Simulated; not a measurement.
# Hg2La2Cs2Se6, PBE with spin-orbit coupling: a self-consistent calculation at fixed positions

Program: an electronic-structure code (development build), plane waves with its own PAW datasets. The cell is a known structure type with other elements put in, at an estimated volume. It was generated, and needn't be a real material.

## Input

Lengths are in Å, energies in eV and positions fractional. Keys for the starting density, mixing and convergence are left out.

```yaml
crystal:
  lattice:
    - [4.43279, 0.0, 0.0]
    - [2.216395, -7.99269, 0.0]
    - [0.0, 0.0, -11.474213]
  atoms:
    - { symbol: Hg, position: [0.45588, 0.08824, 0.75] }
    - { symbol: Hg, position: [0.54412, 0.91176, 0.25] }
    - { symbol: La, position: [0.0, 0.0, 0.0] }
    - { symbol: La, position: [0.0, 0.0, 0.5] }
    - { symbol: Cs, position: [0.74296, 0.51408, 0.75] }
    - { symbol: Cs, position: [0.25704, 0.48592, 0.25] }
    - { symbol: Se, position: [0.37457, 0.25086, 0.94952] }
    - { symbol: Se, position: [0.62543, 0.74914, 0.44952] }
    - { symbol: Se, position: [0.62543, 0.74914, 0.05048] }
    - { symbol: Se, position: [0.37457, 0.25086, 0.55048] }
    - { symbol: Se, position: [0.06201, 0.87598, 0.75] }
    - { symbol: Se, position: [0.93799, 0.12402, 0.25] }
kpoints:
  mp_grid: { grid: [4, 3, 2], shift: [0.0, 0.5, 0.5] }
magnetization:
  noncollinear: true
  spin_orbit: true
scf:
  occupations: { method: fermi_dirac }
hamiltonian:
  pseudopotentials: { kind: paw_fr }
  xc: pbe
basis:
  ecutwfc: 420
```

## Result

- Free energy: -84400.2362 eV per cell, -7033.3530 eV per atom (its zero depends on the PAW datasets)
- Energy extrapolated to zero smearing: -84400.2361 eV per cell
- Valence electrons: 176
- k-points at the start of the run: 7
- Spin: spinor wavefunctions, with every site's spin moment under 0.01 μB

Electrons near each atom are the smooth valence density's integral over a sphere (radii in Å: Hg 1.40, La 1.40, Cs 1.40, Se 1.40). The spheres may overlap, only waves up to 11 Å⁻¹ are summed, and the values aren't ionic charges.

| Atom | Electrons |
|---|---|
| Hg 1 | 18.61 |
| Hg 2 | 18.61 |
| La 3 | 8.16 |
| La 4 | 8.16 |
| Cs 5 | 6.69 |
| Cs 6 | 6.69 |
| Se 7 | 15.03 |
| Se 8 | 15.03 |
| Se 9 | 15.03 |
| Se 10 | 15.03 |
| Se 11 | 15.04 |
| Se 12 | 15.04 |

Long-wave Fourier components of the smooth valence density, as its integral over the cell times exp(-iG·r), in electrons:

| h k l | d, Å | Re | Im |
|---|---|---|---|
| 0 1 0 | 7.993 | 56.2 | 0.00 |
| 0 1 1 | 6.558 | 15.4 | 0.00 |
| 0 1 -1 | 6.558 | -15.4 | 0.00 |
| 0 0 2 | 5.737 | -13.9 | 0.00 |
| 0 1 2 | 4.661 | -22.4 | 0.00 |
| 0 1 -2 | 4.661 | -22.4 | 0.00 |
| 1 0 0 | 4.272 | -30.6 | 0.00 |
| 1 1 0 | 4.272 | -30.6 | 0.00 |
| 1 0 1 | 4.003 | 19.9 | 0.00 |
| 1 0 -1 | 4.003 | -19.9 | 0.00 |
| 1 1 1 | 4.003 | -19.9 | 0.00 |
| 1 1 -1 | 4.003 | 19.9 | 0.00 |
| 0 2 0 | 3.996 | -16.4 | 0.00 |
| 0 2 1 | 3.774 | 2.56 | 0.00 |

This state isn't known to be the ground state.
